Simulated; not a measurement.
# Co2Ge2Mo2, a composed functional: a self-consistent calculation at fixed positions

Program: an electronic-structure code (development build), plane waves with its own PAW datasets. The cell is a known structure type with other elements put in, then strained and with its atoms displaced. It was generated, and needn't be a real material.

## Input

Lengths are in Å, energies in eV and positions fractional. Keys for the starting density, mixing and convergence are left out.

```yaml
crystal:
  lattice:
    - [3.606523, -0.065716, -0.004518]
    - [-0.065716, 3.657164, -0.074089]
    - [-0.007466, -0.122428, 6.112218]
  atoms:
    - { symbol: Co, position: [0.046613, 0.939591, 0.016492] }
    - { symbol: Co, position: [0.587955, 0.494572, 0.993198] }
    - { symbol: Ge, position: [0.019549, 0.499047, 0.807355] }
    - { symbol: Ge, position: [0.488413, 0.968013, 0.188398] }
    - { symbol: Mo, position: [0.998512, 0.51272, 0.346277] }
    - { symbol: Mo, position: [0.520838, 0.00026, 0.704954] }
kpoints:
  mp_grid: { grid: [5, 5, 3], shift: [0.0, 0.0, 0.5] }
magnetization:
  spin_polarized: false
scf:
  occupations: { method: fermi_dirac }
  lower_state_search: "off"
hamiltonian:
  pseudopotentials: { kind: paw }
  xc: { exchange: { rpbe: 0.68, slater: 0.32 }, correlation: lyp }
basis:
  ecutwfc: 420
```

## Result

- Free energy: -28534.5082 eV per cell, -4755.7514 eV per atom (its zero depends on the PAW datasets)
- Energy extrapolated to zero smearing: -28534.4045 eV per cell
- Valence electrons: 90
- k-points at the start of the run: 38
- Spin: not polarised

Electrons near each atom are the smooth valence density's integral over a sphere (radii in Å: Co 1.39, Ge 1.40, Mo 1.40). The spheres may overlap, only waves up to 11 Å⁻¹ are summed, and the values aren't ionic charges.

| Atom | Electrons |
|---|---|
| Co 1 | 18.36 |
| Co 2 | 18.26 |
| Ge 3 | 14.53 |
| Ge 4 | 14.39 |
| Mo 5 | 12.48 |
| Mo 6 | 12.72 |

Long-wave Fourier components of the smooth valence density, as its integral over the cell times exp(-iG·r), in electrons:

| h k l | d, Å | Re | Im |
|---|---|---|---|
| 0 0 1 | 6.109 | 30.4 | 0.82 |
| 0 1 0 | 3.653 | -1.17 | 7.51 |
| 1 0 0 | 3.605 | 1.51 | 2.45 |
| 0 1 -1 | 3.192 | -1.46 | 10.5 |
| 1 0 -1 | 3.109 | -0.10 | -0.37 |
| 1 0 1 | 3.100 | -2.40 | 4.45 |
| 0 1 1 | 3.081 | 4.45 | -1.17 |
| 0 0 2 | 3.054 | 1.50 | 1.24 |
| 1 -1 0 | 2.614 | -11.8 | -11.4 |
| 1 1 0 | 2.521 | -7.99 | -4.82 |
| 1 -1 1 | 2.426 | 15.1 | -13.7 |
| 0 1 -2 | 2.391 | -5.04 | 25.2 |
| 1 -1 -1 | 2.380 | 18.1 | -10.8 |
| 1 1 -1 | 2.355 | 22.2 | -3.67 |

This state isn't known to be the ground state.
